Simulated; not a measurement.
# TmPt, a composed functional +U: a self-consistent calculation at fixed positions

Program: an electronic-structure code (development build), plane waves with its own PAW datasets. The cell is a known structure type with other elements put in, at an estimated volume. It was generated, and needn't be a real material.

## Input

Lengths are in Å, energies in eV and positions fractional. Keys for the starting density, mixing and convergence are left out.

```yaml
crystal:
  lattice:
    - [3.417454, 0.0, 0.0]
    - [0.0, 3.417454, 0.0]
    - [0.0, 0.0, 3.417454]
  atoms:
    - { symbol: Tm, position: [0.5, 0.5, 0.5] }
    - { symbol: Pt, position: [0.0, 0.0, 0.0] }
kpoints:
  mp_grid: { grid: [5, 5, 5], shift: [0.5, 0.5, 0.5] }
magnetization:
  spin_polarized: false
scf:
  occupations: { method: fermi_dirac, width: 0.0349 }
hamiltonian:
  pseudopotentials: { kind: paw }
  xc:
    exchange: { pbe: { weight: 1.0, kappa: 1.101, mu: 0.1178 } }
    correlation: { pbe: { weight: 1.0, beta: 0.0708 } }
  hubbard:
    projectors: all-electron-ortho-atomic
    sites: [{ species: Tm, l: f, u_eff: 2.53 }]
basis:
  ecutwfc: 420
```

## Result

- Free energy: -25132.6738 eV per cell, -12566.3369 eV per atom (its zero depends on the PAW datasets)
- Energy extrapolated to zero smearing: -25132.6566 eV per cell
- Valence electrons: 41
- k-points at the start of the run: 63 (the crystal's symmetry wasn't imposed)
- Spin: not polarised

Electrons near each atom are the smooth valence density's integral over a sphere (radii in Å: Tm 1.40, Pt 1.40). The spheres may overlap, only waves up to 11 Å⁻¹ are summed, and the values aren't ionic charges.

| Atom | Electrons |
|---|---|
| Tm 1 | 21.02 |
| Pt 2 | 16.93 |

Eigenvalues of the Hubbard occupation matrices (for one spin):

- Tm 1 4f: 0.39 0.99 0.99 0.99 0.99 0.99 0.99

Long-wave Fourier components of the smooth valence density, as the integral over the cell of the density times exp(-iG·r), in electrons:

| h k l | d, Å | Re | Im |
|---|---|---|---|
| 0 0 1 | 3.417 | -4.77 | 0.00 |
| 0 1 0 | 3.417 | -4.75 | 0.00 |
| 1 0 0 | 3.417 | -4.77 | 0.00 |
| 0 1 1 | 2.417 | 22.2 | 0.00 |
| 0 1 -1 | 2.417 | 22.2 | 0.00 |
| 1 0 1 | 2.417 | 22.2 | 0.00 |
| 1 0 -1 | 2.417 | 22.2 | 0.00 |
| 1 1 0 | 2.417 | 22.2 | 0.00 |
| 1 -1 0 | 2.417 | 22.2 | 0.00 |
| 1 1 1 | 1.973 | -5.33 | 0.00 |
| 1 1 -1 | 1.973 | -5.33 | 0.00 |
| 1 -1 1 | 1.973 | -5.33 | 0.00 |
| 1 -1 -1 | 1.973 | -5.33 | 0.00 |
| 0 0 2 | 1.709 | 14.4 | 0.00 |

This state isn't known to be the ground state. Spin polarisation was switched off, and a magnetic state may lie much lower.
